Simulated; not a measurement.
# Zn6As4, a composed functional: a self-consistent calculation at fixed positions

Program: an electronic-structure code (development build), plane waves with its own PAW datasets. The cell matches entry 1010125 of the Crystallography Open Database, at 1.034 times its volume per atom.

## Input

Lengths are in Å, energies in eV and positions fractional. Keys for the starting density, mixing and convergence are left out.

```yaml
crystal:
  lattice:
    - [5.876054, 0.0, 0.0]
    - [0.0, 5.876054, 0.0]
    - [0.0, 0.0, 5.876054]
  atoms:
    - { symbol: Zn, position: [0.0, 0.5, 0.5] }
    - { symbol: Zn, position: [0.0, 0.5, 0.0] }
    - { symbol: Zn, position: [0.5, 0.0, 0.5] }
    - { symbol: Zn, position: [0.0, 0.0, 0.5] }
    - { symbol: Zn, position: [0.5, 0.0, 0.0] }
    - { symbol: Zn, position: [0.5, 0.5, 0.0] }
    - { symbol: As, position: [0.25, 0.25, 0.25] }
    - { symbol: As, position: [0.25, 0.75, 0.75] }
    - { symbol: As, position: [0.75, 0.75, 0.25] }
    - { symbol: As, position: [0.75, 0.25, 0.75] }
kpoints:
  mp_grid: { grid: [3, 3, 3], shift: [0.0, 0.0, 0.0] }
magnetization:
  spin_polarized: false
scf:
  occupations: { method: fermi_dirac }
  lower_state_search: "off"
hamiltonian:
  pseudopotentials: { kind: paw }
  xc:
    exchange: { pbe: { weight: 1.0, kappa: 1.209, mu: 0.2012 } }
    correlation: pbe
basis:
  ecutwfc: 420
```

## Result

- Free energy: -39285.9345 eV per cell, -3928.5935 eV per atom (its zero depends on the PAW datasets)
- Energy extrapolated to zero smearing: -39285.9014 eV per cell
- Valence electrons: 132
- k-points at the start of the run: 4
- Spin: not polarised

Electrons near each atom are the smooth valence density's integral over a sphere (radii in Å: Zn 1.40, As 1.40). The spheres may overlap, only waves up to 11 Å⁻¹ are summed, and the values aren't ionic charges.

| Atom | Electrons |
|---|---|
| Zn 1 | 11.30 |
| Zn 2 | 11.30 |
| Zn 3 | 11.30 |
| Zn 4 | 11.30 |
| Zn 5 | 11.30 |
| Zn 6 | 11.30 |
| As 7 | 14.31 |
| As 8 | 14.31 |
| As 9 | 14.31 |
| As 10 | 14.31 |

Long-wave Fourier components of the smooth valence density, as its integral over the cell times exp(-iG·r), in electrons:

| h k l | d, Å | Re | Im |
|---|---|---|---|
| 0 1 1 | 4.155 | -19.2 | 0.00 |
| 0 1 -1 | 4.155 | -19.2 | 0.00 |
| 1 0 1 | 4.155 | -19.2 | 0.00 |
| 1 0 -1 | 4.155 | -19.2 | 0.00 |
| 1 1 0 | 4.155 | -19.2 | 0.00 |
| 1 -1 0 | 4.155 | -19.2 | 0.00 |
| 1 1 1 | 3.393 | 0.00 | 43.5 |
| 1 1 -1 | 3.393 | 0.00 | -43.5 |
| 1 -1 1 | 3.393 | 0.00 | -43.5 |
| 1 -1 -1 | 3.393 | 0.00 | 43.5 |
| 0 0 2 | 2.938 | 10.2 | 0.00 |
| 0 2 0 | 2.938 | 10.2 | 0.00 |
| 2 0 0 | 2.938 | 10.2 | 0.00 |
| 1 1 2 | 2.399 | -14.6 | 0.00 |

This state isn't known to be the ground state.
